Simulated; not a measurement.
# C, r2SCAN: a self-consistent calculation at fixed positions

Program: an electronic-structure code (development build), plane waves with its own PAW datasets. The system is an isolated atom, molecule or cluster in a periodic box.

## Input

Lengths are in Å, energies in eV and positions fractional. Keys for the starting density, mixing and convergence are left out.

```yaml
crystal:
  lattice:
    - [9.753464, 0.0, 0.0]
    - [0.0, 9.753464, 0.0]
    - [0.0, 0.0, 9.753464]
  atoms:
    - { symbol: C, position: [0.5, 0.5, 0.5], spin: 2.0 }
kpoints:
  mp_grid: { grid: [1, 1, 1], shift: [0.0, 0.0, 0.0] }
magnetization:
  spin_polarized: true
scf:
  occupations: { method: gaussian, width: 0.1268 }
hamiltonian:
  pseudopotentials: { kind: paw }
  xc: r2scan
basis:
  ecutwfc: 500
```

## Result

- Free energy: -244.0544 eV per cell, -244.0544 eV per atom (its zero depends on the PAW datasets)
- Energy extrapolated to zero smearing: -244.0544 eV per cell
- Valence electrons: 4
- k-points at the start of the run: 1 (the crystal's symmetry wasn't imposed)
- Spin: collinear
- Total spin moment of the cell: about 2.0 μB

Electrons near each atom are the smooth valence density's integral over a sphere (radii in Å: C 1.06). The spheres may overlap, only waves up to 11 Å⁻¹ are summed, and the values aren't ionic charges. The spin moments are the program's own, from other spheres that don't overlap.

| Atom | Electrons | Spin moment, μB |
|---|---|---|
| C 1 | 2.90 | 2.00 |

Long-wave Fourier components of the smooth valence density, as its integral over the cell times exp(-iG·r), in electrons:

| h k l | d, Å | Re | Im |
|---|---|---|---|
| 0 0 1 | 9.754 | -3.75 | 0.00 |
| 0 1 0 | 9.754 | -3.75 | 0.00 |
| 1 0 0 | 9.754 | -3.75 | 0.00 |
| 0 1 1 | 6.897 | 3.56 | 0.00 |
| 0 1 -1 | 6.897 | 3.46 | 0.00 |
| 1 0 1 | 6.897 | 3.56 | 0.00 |
| 1 0 -1 | 6.897 | 3.46 | 0.00 |
| 1 1 0 | 6.897 | 3.56 | 0.00 |
| 1 -1 0 | 6.897 | 3.46 | 0.00 |
| 1 1 1 | 5.631 | -3.44 | 0.00 |
| 1 1 -1 | 5.631 | -3.25 | 0.00 |
| 1 -1 1 | 5.631 | -3.25 | 0.00 |
| 1 -1 -1 | 5.631 | -3.25 | 0.00 |
| 0 0 2 | 4.877 | 3.10 | 0.00 |

This state isn't known to be the ground state.
